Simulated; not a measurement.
# AsRbF6, r2SCAN: a self-consistent calculation at fixed positions

Program: an electronic-structure code (development build), plane waves with its own PAW datasets. The cell is a known structure type with other elements put in, then strained and with its atoms displaced. It was generated, and needn't be a real material.

## Input

Lengths are in Å, energies in eV and positions fractional. Keys for the starting density, mixing and convergence are left out.

```yaml
crystal:
  lattice:
    - [3.686135, 2.134292, 2.533831]
    - [-3.649019, 2.096093, 2.511745]
    - [-0.014523, -4.23606, 2.527584]
  atoms:
    - { symbol: As, position: [0.987652, 0.993756, 0.016728] }
    - { symbol: Rb, position: [0.496707, 0.503355, 0.466543] }
    - { symbol: F, position: [0.724477, 0.772658, 0.108227] }
    - { symbol: F, position: [0.131472, 0.731517, 0.795233] }
    - { symbol: F, position: [0.823212, 0.116958, 0.72757] }
    - { symbol: F, position: [0.309537, 0.235133, 0.901666] }
    - { symbol: F, position: [0.909459, 0.275647, 0.20324] }
    - { symbol: F, position: [0.214537, 0.900745, 0.297316] }
kpoints:
  mp_grid: { grid: [4, 4, 4], shift: [0.0, 0.0, 0.0] }
magnetization:
  spin_polarized: false
scf:
  occupations: { method: gaussian, width: 0.0441 }
  lower_state_search: "off"
hamiltonian:
  pseudopotentials: { kind: paw }
  xc: r2scan
basis:
  ecutwfc: 500
```

## Result

- Free energy: -13003.6054 eV per cell, -1625.4507 eV per atom (its zero depends on the PAW datasets)
- Energy extrapolated to zero smearing: -13003.6054 eV per cell
- Valence electrons: 66
- k-points at the start of the run: 36
- Spin: not polarised

Electrons near each atom are the smooth valence density's integral over a sphere (radii in Å: As 1.40, Rb 1.40, F 0.96). The spheres may overlap, only waves up to 11 Å⁻¹ are summed, and the values aren't ionic charges.

| Atom | Electrons |
|---|---|
| As 1 | 16.39 |
| Rb 2 | 7.48 |
| F 3 | 6.78 |
| F 4 | 6.71 |
| F 5 | 6.76 |
| F 6 | 6.68 |
| F 7 | 6.82 |
| F 8 | 6.74 |

Long-wave Fourier components of the smooth valence density, as its integral over the cell times exp(-iG·r), in electrons:

| h k l | d, Å | Re | Im |
|---|---|---|---|
| 1 0 0 | 4.890 | 16.3 | -0.78 |
| 0 0 1 | 4.870 | 16.9 | -2.57 |
| 0 1 0 | 4.840 | 15.4 | -0.03 |
| 1 0 -1 | 3.684 | 11.6 | 1.81 |
| 1 -1 0 | 3.667 | 14.2 | 0.82 |
| 0 1 -1 | 3.651 | 11.1 | -0.26 |
| 1 0 1 | 3.257 | 17.1 | 1.18 |
| 1 1 0 | 3.250 | 19.0 | 0.10 |
| 0 1 1 | 3.250 | 16.3 | -0.77 |
| 1 -1 -1 | 2.935 | 12.4 | 2.94 |
| 1 1 -1 | 2.927 | 11.5 | 1.82 |
| 1 -1 1 | 2.924 | 11.4 | -2.00 |
| 1 1 1 | 2.524 | -16.0 | 3.45 |
| 2 0 0 | 2.445 | -2.25 | 4.51 |

This state isn't known to be the ground state.
